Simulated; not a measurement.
# Mg2La2, a composed functional: a self-consistent calculation at fixed positions

Program: an electronic-structure code (development build), plane waves with its own PAW datasets. The cell is strained, with displaced atoms. It was generated, and needn't be a real material.

## Input

Lengths are in Å, energies in eV and positions fractional. Keys for the starting density, mixing and convergence are left out.

```yaml
crystal:
  lattice:
    - [8.074718, 0.145106, -0.019166]
    - [0.072553, 3.99076, -0.038282]
    - [-0.009583, -0.038282, 4.053908]
  atoms:
    - { symbol: Mg, position: [0.006033, 0.018911, 0.96818] }
    - { symbol: Mg, position: [0.500861, 0.992474, 0.979033] }
    - { symbol: La, position: [0.24269, 0.458767, 0.543711] }
    - { symbol: La, position: [0.748035, 0.443977, 0.483765] }
kpoints:
  mp_grid: { grid: [3, 5, 5], shift: [0.0, 0.0, 0.5] }
magnetization:
  spin_polarized: false
scf:
  occupations: { method: fermi_dirac }
  lower_state_search: "off"
hamiltonian:
  pseudopotentials: { kind: paw }
  xc: { exchange: b88, correlation: pbe }
basis:
  ecutwfc: 420
```

## Result

- Free energy: -16401.3314 eV per cell, -4100.3329 eV per atom (its zero depends on the PAW datasets)
- Energy extrapolated to zero smearing: -16401.2557 eV per cell
- Valence electrons: 42
- k-points at the start of the run: 38
- Spin: not polarised

Electrons near each atom are the smooth valence density's integral over a sphere (radii in Å: Mg 1.40, La 1.40). The spheres may overlap, only waves up to 11 Å⁻¹ are summed, and the values aren't ionic charges.

| Atom | Electrons |
|---|---|
| Mg 1 | 8.89 |
| Mg 2 | 8.87 |
| La 3 | 8.20 |
| La 4 | 8.18 |

Long-wave Fourier components of the smooth valence density, as its integral over the cell times exp(-iG·r), in electrons:

| h k l | d, Å | Re | Im |
|---|---|---|---|
| 1 0 0 | 8.071 | 0.31 | -0.30 |
| 0 0 1 | 4.053 | 4.09 | 3.70 |
| 2 0 0 | 4.035 | 4.11 | -1.40 |
| 0 1 0 | 3.988 | 4.71 | -4.14 |
| 1 0 -1 | 3.628 | -2.26 | -1.00 |
| 1 1 0 | 3.628 | 0.20 | -1.43 |
| 1 0 1 | 3.616 | 1.74 | 0.18 |
| 1 -1 0 | 3.525 | -0.62 | 1.19 |
| 2 1 0 | 2.889 | 20.6 | 1.51 |
| 0 1 -1 | 2.870 | 20.1 | -0.04 |
| 2 0 -1 | 2.866 | 20.5 | -1.85 |
| 2 0 1 | 2.854 | 20.8 | 1.50 |
| 0 1 1 | 2.816 | 20.3 | 3.26 |
| 2 -1 0 | 2.787 | 20.3 | -1.78 |

This state isn't known to be the ground state.
